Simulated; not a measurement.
# Nd2K2S4, r2SCAN +U: a self-consistent calculation at fixed positions

Program: an electronic-structure code (development build), plane waves with its own PAW datasets. The cell is a known structure type with other elements put in, at an estimated volume. It was generated, and needn't be a real material.

## Input

Lengths are in Å, energies in eV and positions fractional. Keys for the starting density, mixing and convergence are left out.

```yaml
crystal:
  lattice:
    - [2.030517, 3.516966, 0.0]
    - [6.091553, -3.516966, 0.0]
    - [-2.030518, 1.172322, 7.497161]
  atoms:
    - { symbol: Nd, position: [0.0, 0.5, 0.5], spin: 3.0 }
    - { symbol: Nd, position: [0.5, 0.0, 0.5], spin: -3.0 }
    - { symbol: K, position: [0.0, 0.0, 0.0] }
    - { symbol: K, position: [0.5, 0.5, 0.0] }
    - { symbol: S, position: [0.0, 0.23369, 0.70107] }
    - { symbol: S, position: [0.5, 0.73369, 0.70107] }
    - { symbol: S, position: [0.0, 0.76631, 0.29893] }
    - { symbol: S, position: [0.5, 0.26631, 0.29893] }
kpoints:
  mp_grid: { grid: [5, 3, 3], shift: [0.0, 0.0, 0.5] }
magnetization:
  spin_polarized: true
scf:
  occupations: { method: fermi_dirac }
hamiltonian:
  pseudopotentials: { kind: paw }
  xc: r2scan
  hubbard:
    projectors: all-electron-ortho-atomic
    sites: [{ species: Nd, l: f, u: 3.44, j: 0.78 }]
    double_counting: amf
basis:
  ecutwfc: 500
```

## Result

- Free energy: -21422.3017 eV per cell, -2677.7877 eV per atom (its zero depends on the PAW datasets)
- Energy extrapolated to zero smearing: -21422.3017 eV per cell
- Valence electrons: 70
- k-points at the start of the run: 23 (the crystal's symmetry wasn't imposed)
- Spin: collinear
- Total spin moment of the cell: about 0.0 μB

Electrons near each atom are the smooth valence density's integral over a sphere (radii in Å: Nd 1.40, K 1.40, S 1.32). The spheres may overlap, only waves up to 11 Å⁻¹ are summed, and the values aren't ionic charges. The spin moments are the program's own, from other spheres that don't overlap.

| Atom | Electrons | Spin moment, μB |
|---|---|---|
| Nd 1 | 11.47 | 2.92 |
| Nd 2 | 11.47 | -2.92 |
| K 3 | 7.84 | 0.00 |
| K 4 | 7.84 | 0.00 |
| S 5 | 5.43 | 0.00 |
| S 6 | 5.43 | 0.00 |
| S 7 | 5.43 | 0.00 |
| S 8 | 5.43 | 0.00 |

Long-wave Fourier components of the smooth valence density, as its integral over the cell times exp(-iG·r), in electrons:

| h k l | d, Å | Re | Im |
|---|---|---|---|
| 0 0 1 | 7.497 | -14.7 | 0.00 |
| 0 0 2 | 3.749 | 16.2 | 0.00 |
| 1 -1 0 | 3.475 | -2.47 | 0.00 |
| 0 2 -1 | 3.475 | -2.47 | 0.00 |
| 1 1 0 | 3.475 | -2.47 | 0.00 |
| 1 -1 1 | 3.357 | 13.3 | 0.00 |
| 0 2 0 | 3.357 | 13.3 | 0.00 |
| 1 1 -1 | 3.357 | 13.3 | 0.00 |
| 1 -1 -1 | 2.982 | 32.9 | 0.00 |
| 0 2 -2 | 2.982 | 32.9 | 0.00 |
| 1 1 1 | 2.982 | 32.9 | 0.00 |
| 1 -1 2 | 2.771 | 2.17 | 0.00 |
| 0 2 1 | 2.771 | 2.17 | 0.00 |
| 1 1 -2 | 2.771 | 2.17 | 0.00 |

This state isn't known to be the ground state. An open f shell has many self-consistent states, and a run often ends in a higher one.
